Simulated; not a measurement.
# Cd2Ni4O8, PBE +U: a self-consistent calculation at fixed positions

Program: an electronic-structure code (development build), plane waves with its own PAW datasets. The cell is a known structure type with other elements put in, then strained and with its atoms displaced. It was generated, and needn't be a real material.

## Input

Lengths are in Å, energies in eV and positions fractional. Keys for the starting density, mixing and convergence are left out.

```yaml
crystal:
  lattice:
    - [-0.000249, 4.384452, 4.360758]
    - [4.392692, 0.000931, 4.359577]
    - [4.379479, 4.370058, 0.014144]
  atoms:
    - { symbol: Cd, position: [0.001651, 0.002888, 0.01359] }
    - { symbol: Cd, position: [0.246079, 0.25267, 0.251669] }
    - { symbol: Ni, position: [0.602135, 0.603441, 0.656441] }
    - { symbol: Ni, position: [0.110738, 0.634311, 0.573579] }
    - { symbol: Ni, position: [0.636235, 0.614073, 0.123965] }
    - { symbol: Ni, position: [0.658926, 0.127501, 0.624495] }
    - { symbol: O, position: [0.387681, 0.418492, 0.37396] }
    - { symbol: O, position: [0.391602, 0.833277, 0.881056] }
    - { symbol: O, position: [0.35721, 0.391051, 0.820708] }
    - { symbol: O, position: [0.904666, 0.3623, 0.843275] }
    - { symbol: O, position: [0.811765, 0.395927, 0.367187] }
    - { symbol: O, position: [0.861981, 0.853282, 0.885013] }
    - { symbol: O, position: [0.367401, 0.813914, 0.420297] }
    - { symbol: O, position: [0.91166, 0.84342, 0.383972] }
kpoints:
  mp_grid: { grid: [4, 4, 4], shift: [0.5, 0.0, 0.0] }
magnetization:
  spin_polarized: true
scf:
  occupations: { method: fermi_dirac }
hamiltonian:
  pseudopotentials: { kind: paw }
  xc: pbe
  hubbard:
    projectors: all-electron-ortho-atomic
    sites: [{ species: Ni, l: d, u_eff: 3.7 }]
basis:
  ecutwfc: 420
```

## Result

- Free energy: -44389.0045 eV per cell, -3170.6432 eV per atom (its zero depends on the PAW datasets)
- Energy extrapolated to zero smearing: -44388.9027 eV per cell
- Valence electrons: 160
- k-points at the start of the run: 32
- Spin: collinear
- Total spin moment of the cell: about 4.1 μB

Electrons near each atom are the smooth valence density's integral over a sphere (radii in Å: Cd 1.40, Ni 1.38, O 0.95). The spheres may overlap, only waves up to 11 Å⁻¹ are summed, and the values aren't ionic charges. The spin moments are the program's own, from other spheres that don't overlap.

| Atom | Electrons | Spin moment, μB |
|---|---|---|
| Cd 1 | 19.69 | -0.08 |
| Cd 2 | 18.76 | -0.01 |
| Ni 3 | 17.44 | 1.40 |
| Ni 4 | 18.44 | 0.74 |
| Ni 5 | 17.85 | 1.06 |
| Ni 6 | 17.49 | 1.46 |
| O 7 | 5.61 | -0.07 |
| O 8 | 5.59 | -0.21 |
| O 9 | 5.56 | -0.09 |
| O 10 | 5.66 | -0.11 |
| O 11 | 5.66 | -0.05 |
| O 12 | 5.57 | -0.15 |
| O 13 | 5.55 | -0.05 |
| O 14 | 5.77 | -0.10 |

Long-wave Fourier components of the smooth valence density, as its integral over the cell times exp(-iG·r), in electrons:

| h k l | d, Å | Re | Im |
|---|---|---|---|
| 1 0 0 | 5.054 | -2.93 | 7.43 |
| 1 1 1 | 5.054 | -8.46 | -11.7 |
| 0 1 0 | 5.053 | -13.2 | 8.31 |
| 0 0 1 | 5.032 | -9.13 | 4.62 |
| 0 1 1 | 4.386 | 6.24 | -0.58 |
| 1 0 1 | 4.377 | -5.49 | -1.67 |
| 1 1 0 | 4.353 | 11.8 | -0.13 |
| 1 -1 0 | 3.103 | 28.4 | 1.28 |
| 1 2 1 | 3.094 | 28.4 | 5.62 |
| 1 1 2 | 3.093 | 24.6 | 5.58 |
| 2 1 1 | 3.092 | 28.4 | -18.1 |
| 1 0 -1 | 3.085 | 26.5 | 7.94 |
| 0 1 -1 | 3.081 | 26.5 | -1.67 |
| 0 2 1 | 2.646 | 26.0 | 26.6 |

This state isn't known to be the ground state.
